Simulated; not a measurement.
# EuRe2Pd2, PBE: a self-consistent calculation at fixed positions

Program: an electronic-structure code (development build), plane waves with its own PAW datasets. The cell is a known structure type with other elements put in, at an estimated volume. It was generated, and needn't be a real material.

## Input

Lengths are in Å, energies in eV and positions fractional. Keys for the starting density, mixing and convergence are left out.

```yaml
crystal:
  lattice:
    - [0.0, 4.383532, 0.0]
    - [4.383532, 0.0, 0.0]
    - [2.191766, 2.191766, -5.116559]
  atoms:
    - { symbol: Eu, position: [0.0, 0.0, 0.0] }
    - { symbol: Re, position: [0.375, 0.375, 0.25] }
    - { symbol: Re, position: [0.625, 0.625, 0.75] }
    - { symbol: Pd, position: [0.75, 0.25, 0.5] }
    - { symbol: Pd, position: [0.25, 0.75, 0.5] }
kpoints:
  mp_grid: { grid: [5, 5, 4], shift: [0.5, 0.5, 0.0] }
magnetization:
  spin_polarized: false
scf:
  occupations: { method: fermi_dirac }
  lower_state_search: "off"
hamiltonian:
  pseudopotentials: { kind: paw }
  xc: pbe
basis:
  ecutwfc: 420
```

## Result

- Free energy: -44440.0984 eV per cell, -8888.0197 eV per atom (its zero depends on the PAW datasets)
- Energy extrapolated to zero smearing: -44439.6338 eV per cell
- Valence electrons: 83
- k-points at the start of the run: 33
- Spin: not polarised

Electrons near each atom are the smooth valence density's integral over a sphere (radii in Å: Eu 1.40, Re 1.40, Pd 1.40). The spheres may overlap, only waves up to 11 Å⁻¹ are summed, and the values aren't ionic charges.

| Atom | Electrons |
|---|---|
| Eu 1 | 14.67 |
| Re 2 | 13.67 |
| Re 3 | 13.67 |
| Pd 4 | 17.59 |
| Pd 5 | 17.59 |

Long-wave Fourier components of the smooth valence density, as its integral over the cell times exp(-iG·r), in electrons:

| h k l | d, Å | Re | Im |
|---|---|---|---|
| 0 0 1 | 5.117 | -17.0 | 0.00 |
| 0 1 0 | 4.029 | -3.01 | 0.00 |
| 0 1 1 | 4.029 | -3.01 | 0.00 |
| 1 0 0 | 4.029 | -3.01 | 0.00 |
| 1 0 1 | 4.029 | -3.01 | 0.00 |
| 1 1 1 | 3.100 | 2.94 | 0.00 |
| 1 -1 0 | 3.100 | 2.93 | 0.00 |
| 0 1 2 | 2.692 | 18.7 | 0.00 |
| 0 1 -1 | 2.692 | 18.7 | 0.00 |
| 1 0 2 | 2.692 | 18.7 | 0.00 |
| 1 0 -1 | 2.692 | 18.7 | 0.00 |
| 1 1 0 | 2.651 | 29.3 | 0.00 |
| 1 1 2 | 2.651 | 29.3 | 0.00 |
| 1 -1 1 | 2.651 | 29.3 | 0.00 |

This state isn't known to be the ground state.
